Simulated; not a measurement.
# Sr2GaTaO6, PBE: a self-consistent calculation at fixed positions

Program: an electronic-structure code (development build), plane waves with its own PAW datasets. The cell is strained, with displaced atoms. It was generated, and needn't be a real material.

## Input

Lengths are in Å, energies in eV and positions fractional. Keys for the starting density, mixing and convergence are left out.

```yaml
crystal:
  lattice:
    - [0.003571, 5.589241, -0.042967]
    - [5.647654, 0.003571, 0.042949]
    - [2.795204, 2.826827, -3.968697]
  atoms:
    - { symbol: Sr, position: [0.734397, 0.266843, 0.511544] }
    - { symbol: Sr, position: [0.278284, 0.72995, 0.481118] }
    - { symbol: Ga, position: [0.033103, 0.99828, 0.981824] }
    - { symbol: Ta, position: [0.505397, 0.492412, 0.003692] }
    - { symbol: O, position: [0.293006, 0.236654, 0.463326] }
    - { symbol: O, position: [0.737887, 0.742003, 0.513313] }
    - { symbol: O, position: [0.211985, 0.264684, 0.977517] }
    - { symbol: O, position: [0.303798, 0.802427, 0.972094] }
    - { symbol: O, position: [0.693257, 0.669121, 0.078825] }
    - { symbol: O, position: [0.734249, 0.229449, 0.05511] }
kpoints:
  mp_grid: { grid: [4, 4, 5], shift: [0.0, 0.0, 0.0] }
magnetization:
  spin_polarized: false
scf:
  occupations: { method: fermi_dirac }
  lower_state_search: "off"
hamiltonian:
  pseudopotentials: { kind: paw }
  xc: pbe
basis:
  ecutwfc: 420
```

## Result

- Free energy: -24218.1370 eV per cell, -2421.8137 eV per atom (its zero depends on the PAW datasets)
- Energy extrapolated to zero smearing: -24218.1370 eV per cell
- Valence electrons: 82
- k-points at the start of the run: 42
- Spin: not polarised

Electrons near each atom are the smooth valence density's integral over a sphere (radii in Å: Sr 1.40, Ga 1.40, Ta 1.40, O 0.95). The spheres may overlap, only waves up to 11 Å⁻¹ are summed, and the values aren't ionic charges.

| Atom | Electrons |
|---|---|
| Sr 1 | 8.08 |
| Sr 2 | 8.07 |
| Ga 3 | 12.90 |
| Ta 4 | 12.50 |
| O 5 | 5.84 |
| O 6 | 5.75 |
| O 7 | 5.77 |
| O 8 | 5.77 |
| O 9 | 5.87 |
| O 10 | 5.73 |

Long-wave Fourier components of the smooth valence density, as its integral over the cell times exp(-iG·r), in electrons:

| h k l | d, Å | Re | Im |
|---|---|---|---|
| 0 1 0 | 4.635 | -0.60 | -1.28 |
| 1 0 1 | 4.603 | 5.45 | -0.31 |
| 0 1 1 | 4.568 | 2.29 | 0.90 |
| 1 0 0 | 4.537 | -5.39 | -1.56 |
| 1 1 1 | 3.975 | 16.5 | -6.86 |
| 1 -1 0 | 3.970 | 16.1 | -2.86 |
| 0 0 1 | 3.968 | 15.7 | -2.67 |
| 1 -1 1 | 2.837 | 13.5 | -0.75 |
| 0 2 1 | 2.824 | 14.7 | 4.18 |
| 1 1 2 | 2.809 | 14.3 | -5.38 |
| 1 1 0 | 2.808 | 15.0 | -7.34 |
| 2 0 1 | 2.794 | 15.1 | -5.38 |
| 1 -1 -1 | 2.776 | 14.0 | -0.13 |
| 1 -2 0 | 2.415 | 1.13 | -1.34 |

This state isn't known to be the ground state.
